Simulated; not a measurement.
# B2Fe2Ho, PBE: a self-consistent calculation at fixed positions

Program: an electronic-structure code (development build), plane waves with its own PAW datasets. The cell is strained, with displaced atoms. It was generated, and needn't be a real material.

## Input

Lengths are in Å, energies in eV and positions fractional. Keys for the starting density, mixing and convergence are left out.

```yaml
crystal:
  lattice:
    - [0.009831, 3.554724, 0.008389]
    - [3.636221, 0.009831, 0.012914]
    - [1.805771, 1.771068, -4.820097]
  atoms:
    - { symbol: B, position: [0.386655, 0.348853, 0.260517] }
    - { symbol: B, position: [0.615045, 0.580063, 0.779607] }
    - { symbol: Fe, position: [0.762803, 0.250794, 0.505853] }
    - { symbol: Fe, position: [0.269711, 0.785595, 0.489762] }
    - { symbol: Ho, position: [0.007107, 0.019475, 0.983659] }
kpoints:
  mp_grid: { grid: [5, 5, 4], shift: [0.0, 0.5, 0.5] }
magnetization:
  spin_polarized: true
scf:
  occupations: { method: cold, width: 0.0128 }
hamiltonian:
  pseudopotentials: { kind: paw }
  xc: pbe
basis:
  ecutwfc: 420
```

## Result

- Free energy: -20593.3366 eV per cell, -4118.6673 eV per atom (its zero depends on the PAW datasets)
- Energy extrapolated to zero smearing: -20593.3366 eV per cell
- Valence electrons: 59
- k-points at the start of the run: 50
- Spin: collinear
- Total spin moment of the cell: about 6.6 μB

Electrons near each atom are the smooth valence density's integral over a sphere (radii in Å: B 1.15, Fe 1.40, Ho 1.40). The spheres may overlap, only waves up to 11 Å⁻¹ are summed, and the values aren't ionic charges. The spin moments are the program's own, from other spheres that don't overlap.

| Atom | Electrons | Spin moment, μB |
|---|---|---|
| B 1 | 2.87 | -0.09 |
| B 2 | 2.74 | -0.10 |
| Fe 3 | 16.11 | 1.49 |
| Fe 4 | 16.12 | 1.45 |
| Ho 5 | 18.95 | 3.75 |

Long-wave Fourier components of the smooth valence density, as its integral over the cell times exp(-iG·r), in electrons:

| h k l | d, Å | Re | Im |
|---|---|---|---|
| 0 0 1 | 4.831 | -10.4 | 1.36 |
| 0 1 0 | 3.411 | 14.8 | -2.67 |
| 0 1 1 | 3.395 | 10.8 | -0.39 |
| 1 0 0 | 3.341 | 11.5 | -0.58 |
| 1 0 1 | 3.331 | 11.5 | 1.21 |
| 1 1 1 | 2.549 | -6.23 | 3.60 |
| 1 -1 0 | 2.535 | -6.70 | 0.17 |
| 0 1 -1 | 2.419 | 8.95 | -1.70 |
| 0 0 2 | 2.415 | 28.8 | 3.34 |
| 0 1 2 | 2.402 | 12.6 | 0.91 |
| 1 0 -1 | 2.392 | 13.6 | -1.67 |
| 1 0 2 | 2.381 | 13.7 | 1.37 |
| 1 1 0 | 2.262 | 28.7 | -5.71 |
| 1 1 2 | 2.247 | 28.7 | -3.12 |

This state isn't known to be the ground state. An open f shell has many self-consistent states, and a run often ends in a higher one.
